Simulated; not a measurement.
# Ti2Ge2Bi2, a composed functional +U: a self-consistent calculation at fixed positions

Program: an electronic-structure code (development build), plane waves with its own PAW datasets. The cell is a known structure type with other elements put in, then strained and with its atoms displaced. It was generated, and needn't be a real material.

## Input

Lengths are in Å, energies in eV and positions fractional. Keys for the starting density, mixing and convergence are left out.

```yaml
crystal:
  lattice:
    - [3.75694, -0.060497, -0.081165]
    - [-0.060497, 3.678197, 0.01586]
    - [-0.180072, 0.035188, 8.126202]
  atoms:
    - { symbol: Ti, position: [0.250424, 0.260651, 0.250722] }
    - { symbol: Ti, position: [0.747647, 0.73686, 0.750317] }
    - { symbol: Ge, position: [0.754779, 0.251098, 0.003123] }
    - { symbol: Ge, position: [0.234617, 0.742918, 0.998169] }
    - { symbol: Bi, position: [0.266934, 0.259442, 0.61803] }
    - { symbol: Bi, position: [0.759733, 0.743015, 0.378589] }
kpoints:
  mp_grid: { grid: [5, 5, 3], shift: [0.0, 0.5, 0.0] }
magnetization:
  spin_polarized: false
scf:
  occupations: { method: methfessel_paxton, width: 0.0276 }
  lower_state_search: "off"
hamiltonian:
  pseudopotentials: { kind: paw }
  xc:
    exchange: { pbe: { weight: 1.0, kappa: 1.243, mu: 0.2227 } }
    correlation: { pbe: { weight: 1.0, beta: 0.0876 } }
  hubbard:
    projectors: all-electron-ortho-atomic
    sites: [{ species: Ti, l: d, u_eff: 6.01 }]
basis:
  ecutwfc: 420
```

## Result

- Free energy: -38383.4052 eV per cell, -6397.2342 eV per atom (its zero depends on the PAW datasets)
- Energy extrapolated to zero smearing: -38383.4052 eV per cell
- Valence electrons: 82
- k-points at the start of the run: 38
- Spin: not polarised

Electrons near each atom are the smooth valence density's integral over a sphere (radii in Å: Ti 1.40, Ge 1.40, Bi 1.40). The spheres may overlap, only waves up to 11 Å⁻¹ are summed, and the values aren't ionic charges.

| Atom | Electrons |
|---|---|
| Ti 1 | 10.89 |
| Ti 2 | 10.88 |
| Ge 3 | 13.20 |
| Ge 4 | 13.20 |
| Bi 5 | 13.12 |
| Bi 6 | 13.11 |

Eigenvalues of the Hubbard occupation matrices (for one spin):

- Ti 1 3d: 0.14 0.18 0.23 0.34 0.58
- Ti 2 3d: 0.14 0.17 0.22 0.31 0.61

Long-wave Fourier components of the smooth valence density, as its integral over the cell times exp(-iG·r), in electrons:

| h k l | d, Å | Re | Im |
|---|---|---|---|
| 0 0 1 | 8.120 | 6.51 | -0.32 |
| 0 0 2 | 4.060 | 6.00 | -0.03 |
| 1 0 0 | 3.753 | 0.79 | 0.07 |
| 0 1 0 | 3.677 | -2.82 | -0.02 |
| 1 0 -1 | 3.465 | 5.03 | 1.34 |
| 0 1 1 | 3.359 | -3.80 | -0.04 |
| 1 0 1 | 3.351 | -1.74 | -0.90 |
| 0 1 -1 | 3.340 | 4.10 | 0.38 |
| 1 0 -2 | 2.818 | 15.3 | -1.54 |
| 0 1 2 | 2.736 | -14.2 | -0.20 |
| 0 1 -2 | 2.715 | 15.1 | -0.39 |
| 0 0 3 | 2.707 | 26.9 | 0.07 |
| 1 0 2 | 2.698 | -12.1 | 0.94 |
| 1 -1 0 | 2.670 | 8.81 | -1.32 |

This state isn't known to be the ground state.
